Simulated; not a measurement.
# NdN, a composed functional: a self-consistent calculation at fixed positions

Program: an electronic-structure code (development build), plane waves with its own PAW datasets. The cell is a known structure type with other elements put in, then strained and with its atoms displaced. It was generated, and needn't be a real material.

## Input

Lengths are in Å, energies in eV and positions fractional. Keys for the starting density, mixing and convergence are left out.

```yaml
crystal:
  lattice:
    - [-0.000568, 2.466162, 2.472625]
    - [2.466415, 0.00402, 2.468036]
    - [2.462676, 2.457834, 0.007759]
  atoms:
    - { symbol: Nd, position: [0.933761, 0.979012, 0.053215] }
    - { symbol: "N", position: [0.452627, 0.445636, 0.646438] }
kpoints:
  mp_grid: { grid: [6, 6, 6], shift: [0.5, 0.0, 0.0] }
magnetization:
  spin_polarized: false
scf:
  occupations: { method: fermi_dirac }
  lower_state_search: "off"
hamiltonian:
  pseudopotentials: { kind: paw }
  xc: { exchange: rpw86, correlation: vwn5 }
basis:
  ecutwfc: 420
```

## Result

- Free energy: -7856.0692 eV per cell, -3928.0346 eV per atom (its zero depends on the PAW datasets)
- Energy extrapolated to zero smearing: -7855.8853 eV per cell
- Valence electrons: 19
- k-points at the start of the run: 108
- Spin: not polarised

Electrons near each atom are the smooth valence density's integral over a sphere (radii in Å: Nd 1.40, N 1.02). The spheres may overlap, only waves up to 11 Å⁻¹ are summed, and the values aren't ionic charges.

| Atom | Electrons |
|---|---|
| Nd 1 | 11.83 |
| N 2 | 4.97 |

Long-wave Fourier components of the smooth valence density, as its integral over the cell times exp(-iG·r), in electrons:

| h k l | d, Å | Re | Im |
|---|---|---|---|
| 1 0 0 | 2.850 | 2.36 | 1.49 |
| 1 1 1 | 2.849 | 2.73 | 2.26 |
| 0 1 0 | 2.843 | 2.87 | -0.34 |
| 0 0 1 | 2.837 | 3.73 | 0.70 |
| 1 1 0 | 2.466 | 6.58 | 4.34 |
| 0 1 1 | 2.465 | 7.29 | -2.64 |
| 1 0 1 | 2.460 | 7.27 | -1.37 |
| 2 1 1 | 1.746 | 3.23 | 1.22 |
| 1 2 1 | 1.745 | 3.49 | 0.78 |
| 1 -1 0 | 1.743 | 3.50 | 0.49 |
| 1 0 -1 | 1.742 | 2.02 | 2.86 |
| 1 1 2 | 1.740 | 2.55 | -1.73 |
| 0 1 -1 | 1.737 | 2.25 | 2.40 |
| 2 2 1 | 1.489 | -0.24 | 0.28 |

This state isn't known to be the ground state.
